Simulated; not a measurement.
# CaF6Pd, a composed functional: a self-consistent calculation at fixed positions

Program: an electronic-structure code (development build), plane waves with its own PAW datasets. The cell is strained, with displaced atoms. It was generated, and needn't be a real material.

## Input

Lengths are in Å, energies in eV and positions fractional. Keys for the starting density, mixing and convergence are left out.

```yaml
crystal:
  lattice:
    - [2.650369, 4.572105, -0.007645]
    - [-2.630371, 4.560559, -0.015839]
    - [-2.629358, 1.503629, 4.931321]
  atoms:
    - { symbol: Ca, position: [0.496679, 0.970061, 0.500866] }
    - { symbol: F, position: [0.228832, 0.870015, 0.767773] }
    - { symbol: F, position: [0.908194, 0.469023, 0.790995] }
    - { symbol: F, position: [0.635128, 0.111283, 0.803169] }
    - { symbol: F, position: [0.745825, 0.153506, 0.222373] }
    - { symbol: F, position: [0.086207, 0.517623, 0.208549] }
    - { symbol: F, position: [0.377141, 0.880306, 0.195805] }
    - { symbol: Pd, position: [0.99387, 0.001128, 0.977817] }
kpoints:
  mp_grid: { grid: [4, 5, 4], shift: [0.0, 0.5, 0.5] }
magnetization:
  spin_polarized: false
scf:
  occupations: { method: fermi_dirac }
  lower_state_search: "off"
hamiltonian:
  pseudopotentials: { kind: paw }
  xc: { exchange: r2scan, correlation: pbe }
basis:
  ecutwfc: 500
```

## Result

- Free energy: -13667.5184 eV per cell, -1708.4398 eV per atom (its zero depends on the PAW datasets)
- Energy extrapolated to zero smearing: -13667.5184 eV per cell
- Valence electrons: 70
- k-points at the start of the run: 40
- Spin: not polarised

Electrons near each atom are the smooth valence density's integral over a sphere (radii in Å: Ca 1.40, F 0.96, Pd 1.40). The spheres may overlap, only waves up to 11 Å⁻¹ are summed, and the values aren't ionic charges.

| Atom | Electrons |
|---|---|
| Ca 1 | 8.56 |
| F 2 | 6.78 |
| F 3 | 6.72 |
| F 4 | 6.77 |
| F 5 | 6.69 |
| F 6 | 6.68 |
| F 7 | 6.72 |
| Pd 8 | 17.79 |

Long-wave Fourier components of the smooth valence density, as its integral over the cell times exp(-iG·r), in electrons:

| h k l | d, Å | Re | Im |
|---|---|---|---|
| 0 0 1 | 4.939 | 16.5 | 2.02 |
| 1 0 0 | 4.376 | 9.51 | 0.98 |
| 1 1 0 | 4.370 | 7.21 | -1.55 |
| 0 1 1 | 4.354 | 7.91 | 1.14 |
| 1 0 -1 | 3.896 | 22.3 | -1.86 |
| 0 1 0 | 3.894 | 24.5 | 0.32 |
| 1 1 1 | 3.878 | 21.7 | 4.31 |
| 1 1 -1 | 2.884 | 12.3 | -0.57 |
| 1 0 1 | 2.881 | 13.8 | 3.51 |
| 0 1 2 | 2.869 | 15.1 | 4.36 |
| 2 1 0 | 2.642 | -0.48 | 1.54 |
| 1 -1 -1 | 2.640 | -1.39 | -2.41 |
| 1 2 1 | 2.632 | 2.52 | 2.95 |
| 0 1 -1 | 2.491 | 5.51 | -3.45 |

This state isn't known to be the ground state.
